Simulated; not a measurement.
# Fe4H4O12, PBE +U: a self-consistent calculation at fixed positions

Program: an electronic-structure code (development build), plane waves with its own PAW datasets. The cell is a known structure type with other elements put in, at an estimated volume. It was generated, and needn't be a real material.

## Input

Lengths are in Å, energies in eV and positions fractional. Keys for the starting density, mixing and convergence are left out.

```yaml
crystal:
  lattice:
    - [4.53943797, 0.0, 0.0]
    - [-4.53943797, 7.86253996, 0.0]
    - [-2.26971899, 1.31042333, 4.47172834]
  atoms:
    - { symbol: Fe, position: [0.0, 0.0, 0.0] }
    - { symbol: Fe, position: [0.0, 0.5, 0.0] }
    - { symbol: Fe, position: [0.5, 0.25, 0.5] }
    - { symbol: Fe, position: [0.5, 0.75, 0.5] }
    - { symbol: H, position: [0.25, 0.375, 0.75] }
    - { symbol: H, position: [0.25, 0.875, 0.75] }
    - { symbol: H, position: [0.75, 0.125, 0.25] }
    - { symbol: H, position: [0.75, 0.625, 0.25] }
    - { symbol: O, position: [0.528, 0.375, 0.75] }
    - { symbol: O, position: [0.528, 0.875, 0.75] }
    - { symbol: O, position: [0.25, 0.014, 0.75] }
    - { symbol: O, position: [0.25, 0.514, 0.75] }
    - { symbol: O, position: [0.972, 0.236, 0.75] }
    - { symbol: O, position: [0.972, 0.736, 0.75] }
    - { symbol: O, position: [0.472, 0.125, 0.25] }
    - { symbol: O, position: [0.472, 0.625, 0.25] }
    - { symbol: O, position: [0.75, 0.486, 0.25] }
    - { symbol: O, position: [0.75, 0.986, 0.25] }
    - { symbol: O, position: [0.028, 0.264, 0.25] }
    - { symbol: O, position: [0.028, 0.764, 0.25] }
kpoints:
  mp_grid: { grid: [5, 3, 4], shift: [0.0, 0.0, 0.5] }
magnetization:
  spin_polarized: true
scf:
  occupations: { method: cold, width: 0.2217 }
hamiltonian:
  pseudopotentials: { kind: paw }
  xc: pbe
  hubbard:
    projectors: all-electron-ortho-atomic
    sites: [{ species: Fe, l: d, u_eff: 5.12 }]
basis:
  ecutwfc: 420
```

## Result

- Free energy: -24761.5413 eV per cell, -1238.0771 eV per atom (its zero depends on the PAW datasets)
- Energy extrapolated to zero smearing: -24761.5359 eV per cell
- Valence electrons: 140
- k-points at the start of the run: 30
- Spin: collinear
- Total spin moment of the cell: about 12.0 μB

Electrons near each atom are the smooth valence density's integral over a sphere (radii in Å: Fe 1.40, H 0.66, O 0.95). The spheres may overlap, only waves up to 11 Å⁻¹ are summed, and the values aren't ionic charges. The spin moments are the program's own, from other spheres that don't overlap.

| Atom | Electrons | Spin moment, μB |
|---|---|---|
| Fe 1 | 15.83 | 3.66 |
| Fe 2 | 15.83 | 3.66 |
| Fe 3 | 15.83 | 3.66 |
| Fe 4 | 15.83 | 3.66 |
| H 5 | 0.84 | 0.01 |
| H 6 | 0.84 | 0.01 |
| H 7 | 0.84 | 0.01 |
| H 8 | 0.84 | 0.01 |
| O 9 | 5.62 | -0.20 |
| O 10 | 5.62 | -0.20 |
| O 11 | 5.62 | -0.20 |
| O 12 | 5.62 | -0.20 |
| O 13 | 5.62 | -0.20 |
| O 14 | 5.62 | -0.20 |
| O 15 | 5.62 | -0.20 |
| O 16 | 5.62 | -0.20 |
| O 17 | 5.62 | -0.20 |
| O 18 | 5.62 | -0.20 |
| O 19 | 5.62 | -0.20 |
| O 20 | 5.62 | -0.20 |

Long-wave Fourier components of the smooth valence density, as its integral over the cell times exp(-iG·r), in electrons:

| h k l | d, Å | Re | Im |
|---|---|---|---|
| 0 2 1 | 3.392 | 32.6 | 0.00 |
| 1 -2 0 | 3.392 | 32.6 | 0.00 |
| 1 0 -1 | 3.392 | 32.6 | 0.00 |
| 0 2 -1 | 2.551 | 52.0 | 0.00 |
| 1 0 1 | 2.551 | 52.0 | 0.00 |
| 1 -2 -2 | 2.551 | 52.0 | 0.00 |
| 1 2 0 | 2.270 | 20.4 | 0.00 |
| 1 -4 -1 | 2.270 | 20.4 | 0.00 |
| 2 -2 -1 | 2.270 | 20.4 | 0.00 |
| 0 0 2 | 2.236 | -5.72 | 0.00 |
| 1 2 1 | 2.024 | 28.2 | 0.00 |
| 1 -4 -2 | 2.024 | -28.2 | 0.00 |
| 1 -4 0 | 2.024 | 28.2 | 0.00 |
| 1 2 -1 | 2.024 | -28.2 | 0.00 |

This state isn't known to be the ground state.
